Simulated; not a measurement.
# K4Hg2O4, PBEsol: a self-consistent calculation at fixed positions

Program: an electronic-structure code (development build), plane waves with its own PAW datasets. The cell is strained, with displaced atoms. It was generated, and needn't be a real material.

## Input

Lengths are in Å, energies in eV and positions fractional. Keys for the starting density, mixing and convergence are left out.

```yaml
crystal:
  lattice:
    - [-0.121093, 8.01285, 0.151845]
    - [3.921751, -0.060546, 0.007722]
    - [1.91696, 1.838799, -6.900821]
  atoms:
    - { symbol: K, position: [0.17019, 0.314326, 0.326149] }
    - { symbol: K, position: [0.666062, 0.326159, 0.331519] }
    - { symbol: K, position: [0.336523, 0.705482, 0.654572] }
    - { symbol: K, position: [0.833871, 0.679927, 0.65581] }
    - { symbol: Hg, position: [0.002184, 0.005956, 0.998688] }
    - { symbol: Hg, position: [0.504994, 0.993851, 0.996014] }
    - { symbol: O, position: [0.070579, 0.13314, 0.730472] }
    - { symbol: O, position: [0.579485, 0.156636, 0.708826] }
    - { symbol: O, position: [0.425123, 0.84103, 0.287077] }
    - { symbol: O, position: [0.932823, 0.86067, 0.285326] }
kpoints:
  mp_grid: { grid: [3, 5, 3], shift: [0.0, 0.5, 0.0] }
magnetization:
  spin_polarized: false
scf:
  occupations: { method: gaussian, width: 0.1695 }
  lower_state_search: "off"
hamiltonian:
  pseudopotentials: { kind: paw }
  xc: pbesol
basis:
  ecutwfc: 420
```

## Result

- Free energy: -35644.1560 eV per cell, -3564.4156 eV per atom (its zero depends on the PAW datasets)
- Energy extrapolated to zero smearing: -35644.1560 eV per cell
- Valence electrons: 100
- k-points at the start of the run: 23
- Spin: not polarised

Electrons near each atom are the smooth valence density's integral over a sphere (radii in Å: K 1.40, Hg 1.40, O 0.95). The spheres may overlap, only waves up to 11 Å⁻¹ are summed, and the values aren't ionic charges.

| Atom | Electrons |
|---|---|
| K 1 | 7.87 |
| K 2 | 7.87 |
| K 3 | 7.88 |
| K 4 | 7.88 |
| Hg 5 | 19.03 |
| Hg 6 | 18.79 |
| O 7 | 5.63 |
| O 8 | 5.55 |
| O 9 | 5.54 |
| O 10 | 5.57 |

Long-wave Fourier components of the smooth valence density, as the integral over the cell of the density times exp(-iG·r), in electrons:

| h k l | d, Å | Re | Im |
|---|---|---|---|
| 1 0 0 | 7.772 | 0.01 | 0.34 |
| 0 0 1 | 6.939 | 14.9 | -0.18 |
| 1 0 1 | 5.942 | 0.24 | -0.31 |
| 1 0 -1 | 4.646 | 1.61 | -0.03 |
| 2 0 0 | 3.886 | 30.0 | -1.37 |
| 2 0 1 | 3.807 | 31.0 | -1.78 |
| 0 1 0 | 3.777 | 32.1 | 0.57 |
| 0 1 1 | 3.768 | 28.5 | 0.31 |
| 1 -1 0 | 3.530 | 0.23 | 0.37 |
| 1 0 2 | 3.500 | -0.12 | 1.09 |
| 0 0 2 | 3.469 | -1.16 | 0.55 |
| 1 1 1 | 3.443 | 0.01 | -0.88 |
| 1 -1 -1 | 3.340 | -0.02 | 3.11 |
| 1 1 0 | 3.279 | 1.57 | -1.95 |

This state isn't known to be the ground state.
